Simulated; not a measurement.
# Cs8O8Au8, RPBE: a self-consistent calculation at fixed positions

Program: an electronic-structure code (development build), plane waves with its own PAW datasets. The cell is disordered. It was generated, and needn't be a real material. It carries a charge of -1 e.

## Input

Lengths are in Å, energies in eV and positions fractional. Keys for the starting density, mixing and convergence are left out.

```yaml
crystal:
  lattice:
    - [10.284694, 0.930221, -0.043958]
    - [0.660298, 8.629499, -1.339352]
    - [-0.719688, 1.086194, 7.90399]
  atoms:
    - { symbol: Cs, position: [0.397192, 0.265023, 0.720737] }
    - { symbol: Cs, position: [0.16446, 0.489387, 0.045951] }
    - { symbol: Cs, position: [0.038763, 0.56743, 0.561731] }
    - { symbol: Cs, position: [0.678281, 0.777881, 0.641012] }
    - { symbol: Cs, position: [0.81872, 0.754535, 0.133384] }
    - { symbol: Cs, position: [0.962301, 0.212208, 0.268076] }
    - { symbol: Cs, position: [0.288285, 0.867991, 0.554389] }
    - { symbol: Cs, position: [0.232194, 0.924595, 0.044362] }
    - { symbol: O, position: [0.11721, 0.234492, 0.626159] }
    - { symbol: O, position: [0.736495, 0.444373, 0.146159] }
    - { symbol: O, position: [0.758089, 0.528735, 0.373091] }
    - { symbol: O, position: [0.849645, 0.96613, 0.417419] }
    - { symbol: O, position: [0.123063, 0.742232, 0.290045] }
    - { symbol: O, position: [0.0488, 0.2097, 0.924318] }
    - { symbol: O, position: [0.656936, 0.114381, 0.642206] }
    - { symbol: O, position: [0.487279, 0.615914, 0.896428] }
    - { symbol: Au, position: [0.537541, 0.964373, 0.970348] }
    - { symbol: Au, position: [0.622333, 0.298501, 0.308764] }
    - { symbol: Au, position: [0.322116, 0.209802, 0.305954] }
    - { symbol: Au, position: [0.536059, 0.595616, 0.182633] }
    - { symbol: Au, position: [0.807776, 0.266806, 0.615512] }
    - { symbol: Au, position: [0.721186, 0.232638, 0.956575] }
    - { symbol: Au, position: [0.918371, 0.002478, 0.859313] }
    - { symbol: Au, position: [0.863692, 0.454264, 0.867586] }
kpoints:
  mp_grid: { grid: [2, 2, 3], shift: [0.5, 0.0, 0.5] }
magnetization:
  spin_polarized: false
scf:
  occupations: { method: gaussian, width: 0.0142 }
  lower_state_search: "off"
hamiltonian:
  pseudopotentials: { kind: paw }
  xc: rpbe
total_charge: -1
basis:
  ecutwfc: 420
```

## Result

- Free energy: -155276.5889 eV per cell, -6469.8579 eV per atom (its zero depends on the PAW datasets)
- Energy extrapolated to zero smearing: -155276.5875 eV per cell
- Valence electrons: 273
- k-points at the start of the run: 6
- Spin: not polarised

Electrons near each atom are the smooth valence density's integral over a sphere (radii in Å: Cs 1.40, O 0.95, Au 1.40). The spheres may overlap, only waves up to 11 Å⁻¹ are summed, and the values aren't ionic charges.

| Atom | Electrons |
|---|---|
| Cs 1 | 6.73 |
| Cs 2 | 6.73 |
| Cs 3 | 6.72 |
| Cs 4 | 6.72 |
| Cs 5 | 6.73 |
| Cs 6 | 6.74 |
| Cs 7 | 6.71 |
| Cs 8 | 6.73 |
| O 9 | 5.33 |
| O 10 | 5.39 |
| O 11 | 5.35 |
| O 12 | 5.31 |
| O 13 | 5.43 |
| O 14 | 5.35 |
| O 15 | 5.37 |
| O 16 | 5.34 |
| Au 17 | 17.72 |
| Au 18 | 17.60 |
| Au 19 | 17.75 |
| Au 20 | 17.65 |
| Au 21 | 17.66 |
| Au 22 | 17.68 |
| Au 23 | 17.67 |
| Au 24 | 17.77 |

Long-wave Fourier components of the smooth valence density, as the integral over the cell of the density times exp(-iG·r), in electrons:

| h k l | d, Å | Re | Im |
|---|---|---|---|
| 1 0 0 | 10.155 | -4.92 | 60.3 |
| 0 1 0 | 8.638 | -0.90 | -54.6 |
| 0 0 1 | 7.984 | 32.5 | -4.03 |
| 1 1 0 | 7.183 | 26.0 | -21.2 |
| 1 0 -1 | 6.530 | 11.4 | -16.3 |
| 1 -1 0 | 6.106 | -23.1 | -8.24 |
| 1 0 1 | 6.049 | -28.3 | 46.3 |
| 0 1 -1 | 5.895 | -3.51 | -12.3 |
| 0 1 1 | 5.832 | 12.1 | 31.8 |
| 1 1 -1 | 5.520 | 0.10 | -9.17 |
| 1 1 1 | 5.176 | 7.30 | -16.4 |
| 2 0 0 | 5.077 | -14.5 | 4.75 |
| 1 -1 -1 | 4.946 | 26.3 | 43.3 |
| 1 -1 1 | 4.760 | -38.2 | -12.9 |

This state isn't known to be the ground state.
